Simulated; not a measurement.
# Tl2Ca3Cl2O5, r2SCAN: a self-consistent calculation at fixed positions

Program: an electronic-structure code (development build), plane waves with its own PAW datasets. The cell is a known structure type with other elements put in, then strained and with its atoms displaced. It was generated, and needn't be a real material.

## Input

Lengths are in Å, energies in eV and positions fractional. Keys for the starting density, mixing and convergence are left out.

```yaml
crystal:
  lattice:
    - [-0.00267, 4.093781, -0.00352]
    - [4.081128, -0.00267, 0.003379]
    - [2.029376, 2.055819, -11.776635]
  atoms:
    - { symbol: Tl, position: [0.569119, 0.608925, 0.826433] }
    - { symbol: Tl, position: [0.45528, 0.458596, 0.158862] }
    - { symbol: Ca, position: [0.991532, 0.988071, 0.986996] }
    - { symbol: Ca, position: [0.17595, 0.178459, 0.66995] }
    - { symbol: Ca, position: [0.799218, 0.801702, 0.326953] }
    - { symbol: Cl, position: [0.725553, 0.687136, 0.58458] }
    - { symbol: Cl, position: [0.284417, 0.32224, 0.448702] }
    - { symbol: O, position: [0.538906, 0.520232, 0.002907] }
    - { symbol: O, position: [0.543109, 0.141861, 0.82392] }
    - { symbol: O, position: [0.086636, 0.530687, 0.823713] }
    - { symbol: O, position: [0.395632, 0.953496, 0.199606] }
    - { symbol: O, position: [0.927034, 0.373415, 0.175339] }
kpoints:
  mp_grid: { grid: [5, 5, 2], shift: [0.5, 0.0, 0.0] }
magnetization:
  spin_polarized: false
scf:
  occupations: { method: fermi_dirac }
  lower_state_search: "off"
hamiltonian:
  pseudopotentials: { kind: paw }
  xc: r2scan
basis:
  ecutwfc: 500
```

## Result

- Free energy: -33397.8283 eV per cell, -2783.1524 eV per atom (its zero depends on the PAW datasets)
- Energy extrapolated to zero smearing: -33397.8237 eV per cell
- Valence electrons: 100
- k-points at the start of the run: 26
- Spin: not polarised

Electrons near each atom are the smooth valence density's integral over a sphere (radii in Å: Tl 1.40, Ca 1.40, Cl 1.28, O 0.95). The spheres may overlap, only waves up to 11 Å⁻¹ are summed, and the values aren't ionic charges.

| Atom | Electrons |
|---|---|
| Tl 1 | 11.95 |
| Tl 2 | 12.13 |
| Ca 3 | 8.23 |
| Ca 4 | 8.37 |
| Ca 5 | 8.31 |
| Cl 6 | 6.27 |
| Cl 7 | 6.28 |
| O 8 | 5.86 |
| O 9 | 5.77 |
| O 10 | 5.74 |
| O 11 | 5.70 |
| O 12 | 5.71 |

Long-wave Fourier components of the smooth valence density, as its integral over the cell times exp(-iG·r), in electrons:

| h k l | d, Å | Re | Im |
|---|---|---|---|
| 0 0 1 | 11.777 | 16.5 | 2.06 |
| 0 0 2 | 5.888 | -13.1 | -0.51 |
| 1 0 1 | 4.035 | -4.83 | 2.59 |
| 1 0 0 | 4.032 | -11.5 | 1.12 |
| 0 1 0 | 4.022 | -13.2 | -0.37 |
| 0 1 1 | 4.020 | -4.50 | -0.82 |
| 0 0 3 | 3.925 | -14.4 | 2.30 |
| 1 0 2 | 3.632 | -1.29 | 0.47 |
| 1 0 -1 | 3.627 | -8.49 | 1.06 |
| 0 1 -1 | 3.624 | -7.30 | 1.16 |
| 0 1 2 | 3.619 | -7.44 | 1.63 |
| 1 0 3 | 3.093 | 11.8 | 6.53 |
| 1 0 -2 | 3.087 | 11.9 | 1.12 |
| 0 1 -2 | 3.087 | 10.8 | -0.93 |

This state isn't known to be the ground state.
